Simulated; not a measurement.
# Na5SeCoO2, r2SCAN: a self-consistent calculation at fixed positions

Program: an electronic-structure code (development build), plane waves with its own PAW datasets. The cell is a known structure type with other elements put in, then strained and with its atoms displaced. It was generated, and needn't be a real material.

## Input

Lengths are in Å, energies in eV and positions fractional. Keys for the starting density, mixing and convergence are left out.

```yaml
crystal:
  lattice:
    - [4.790602, -0.02359, -0.074608]
    - [-0.02359, 4.64752, -0.017391]
    - [-0.130719, -0.03047, 8.121925]
  atoms:
    - { symbol: Na, position: [0.027149, 0.019701, 0.48873] }
    - { symbol: Se, position: [0.493714, 0.507232, 0.506614] }
    - { symbol: Na, position: [0.993275, 0.472263, 0.246992] }
    - { symbol: Na, position: [0.481499, 0.997081, 0.245181] }
    - { symbol: Na, position: [0.008463, 0.486362, 0.752002] }
    - { symbol: Na, position: [0.506604, 0.000378, 0.735366] }
    - { symbol: Co, position: [0.99246, 0.996988, 0.996531] }
    - { symbol: O, position: [0.972352, 0.002047, 0.213084] }
    - { symbol: O, position: [0.003258, 0.984669, 0.777158] }
kpoints:
  mp_grid: { grid: [4, 4, 3], shift: [0.0, 0.0, 0.0] }
magnetization:
  spin_polarized: false
scf:
  occupations: { method: fermi_dirac }
  lower_state_search: "off"
hamiltonian:
  pseudopotentials: { kind: paw }
  xc: r2scan
basis:
  ecutwfc: 500
```

## Result

- Free energy: -19194.4268 eV per cell, -2132.7141 eV per atom (its zero depends on the PAW datasets)
- Energy extrapolated to zero smearing: -19194.2824 eV per cell
- Valence electrons: 90
- k-points at the start of the run: 26
- Spin: not polarised

Electrons near each atom are the smooth valence density's integral over a sphere (radii in Å: Na 1.40, Se 1.40, Co 1.39, O 0.95). The spheres may overlap, only waves up to 11 Å⁻¹ are summed, and the values aren't ionic charges.

| Atom | Electrons |
|---|---|
| Na 1 | 8.34 |
| Se 2 | 15.03 |
| Na 3 | 8.36 |
| Na 4 | 8.29 |
| Na 5 | 8.35 |
| Na 6 | 8.30 |
| Co 7 | 17.28 |
| O 8 | 5.69 |
| O 9 | 5.66 |

Long-wave Fourier components of the smooth valence density, as its integral over the cell times exp(-iG·r), in electrons:

| h k l | d, Å | Re | Im |
|---|---|---|---|
| 0 0 1 | 8.119 | -5.31 | 0.46 |
| 1 0 0 | 4.789 | 19.8 | -0.97 |
| 0 1 0 | 4.647 | 19.9 | -1.45 |
| 1 0 -1 | 4.183 | 22.5 | 3.23 |
| 1 0 1 | 4.069 | 23.2 | 1.95 |
| 0 0 2 | 4.059 | -4.63 | -1.90 |
| 0 1 -1 | 4.047 | 22.4 | 1.44 |
| 0 1 1 | 4.020 | 20.0 | -0.20 |
| 1 -1 0 | 3.352 | 13.8 | 2.86 |
| 1 1 0 | 3.318 | 13.5 | -2.41 |
| 1 0 -2 | 3.146 | -1.08 | -4.54 |
| 1 -1 -1 | 3.117 | -3.51 | -0.54 |
| 1 1 -1 | 3.102 | -0.71 | 2.79 |
| 1 -1 1 | 3.080 | -2.81 | 0.18 |

This state isn't known to be the ground state.
